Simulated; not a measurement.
# Os3Tb3Ga9, PBE: a self-consistent calculation at fixed positions

Program: an electronic-structure code (development build), plane waves with its own PAW datasets. The cell is strained, with displaced atoms. It was generated, and needn't be a real material.

## Input

Lengths are in Å, energies in eV and positions fractional. Keys for the starting density, mixing and convergence are left out.

```yaml
crystal:
  lattice:
    - [6.414612, 0.017618, 0.030185]
    - [0.017618, 6.436477, 0.107622]
    - [0.030185, 0.107622, 6.706927]
  atoms:
    - { symbol: Os, position: [0.989091, 0.501701, 0.520571] }
    - { symbol: Os, position: [0.524523, 0.003312, 0.500112] }
    - { symbol: Os, position: [0.487174, 0.484521, 0.985428] }
    - { symbol: Tb, position: [0.506573, 0.996326, 0.002351] }
    - { symbol: Tb, position: [0.017787, 0.500188, 0.994685] }
    - { symbol: Tb, position: [0.00489, 0.015025, 0.499239] }
    - { symbol: Ga, position: [0.972359, 0.03288, 0.99421] }
    - { symbol: Ga, position: [0.27342, 0.287225, 0.283239] }
    - { symbol: Ga, position: [0.675202, 0.287773, 0.298017] }
    - { symbol: Ga, position: [0.705736, 0.677319, 0.27656] }
    - { symbol: Ga, position: [0.291252, 0.706145, 0.303254] }
    - { symbol: Ga, position: [0.329831, 0.689883, 0.684754] }
    - { symbol: Ga, position: [0.717238, 0.715602, 0.692195] }
    - { symbol: Ga, position: [0.708769, 0.288575, 0.752044] }
    - { symbol: Ga, position: [0.307033, 0.295664, 0.701924] }
kpoints:
  mp_grid: { grid: [3, 3, 3], shift: [0.0, 0.5, 0.0] }
magnetization:
  spin_polarized: false
scf:
  occupations: { method: fermi_dirac }
  lower_state_search: "off"
hamiltonian:
  pseudopotentials: { kind: paw }
  xc: pbe
basis:
  ecutwfc: 420
```

## Result

- Free energy: -98022.3296 eV per cell, -6534.8220 eV per atom (its zero depends on the PAW datasets)
- Energy extrapolated to zero smearing: -98021.1246 eV per cell
- Valence electrons: 222
- k-points at the start of the run: 14
- Spin: not polarised

Electrons near each atom are the smooth valence density's integral over a sphere (radii in Å: Os 1.40, Tb 1.40, Ga 1.40). The spheres may overlap, only waves up to 11 Å⁻¹ are summed, and the values aren't ionic charges.

| Atom | Electrons |
|---|---|
| Os 1 | 14.77 |
| Os 2 | 14.83 |
| Os 3 | 14.89 |
| Tb 4 | 16.94 |
| Tb 5 | 16.95 |
| Tb 6 | 16.92 |
| Ga 7 | 11.82 |
| Ga 8 | 12.24 |
| Ga 9 | 12.32 |
| Ga 10 | 12.17 |
| Ga 11 | 12.17 |
| Ga 12 | 12.34 |
| Ga 13 | 12.35 |
| Ga 14 | 12.31 |
| Ga 15 | 12.28 |

Long-wave Fourier components of the smooth valence density, as its integral over the cell times exp(-iG·r), in electrons:

| h k l | d, Å | Re | Im |
|---|---|---|---|
| 0 0 1 | 6.704 | -9.63 | 3.14 |
| 0 1 0 | 6.434 | -12.8 | -6.41 |
| 1 0 0 | 6.414 | -14.2 | 2.71 |
| 0 1 1 | 4.720 | -10.0 | -8.34 |
| 1 0 1 | 4.656 | -12.6 | 1.77 |
| 1 0 -1 | 4.614 | -6.70 | 1.73 |
| 0 1 -1 | 4.568 | -10.9 | -3.95 |
| 1 1 0 | 4.554 | -10.2 | 3.77 |
| 1 -1 0 | 4.531 | -7.90 | 7.79 |
| 1 1 1 | 3.820 | -0.42 | 3.86 |
| 1 -1 -1 | 3.783 | 3.12 | 2.18 |
| 1 -1 1 | 3.725 | -4.64 | 1.74 |
| 1 1 -1 | 3.716 | 2.95 | 3.33 |
| 0 0 2 | 3.352 | 12.6 | 0.36 |

This state isn't known to be the ground state.
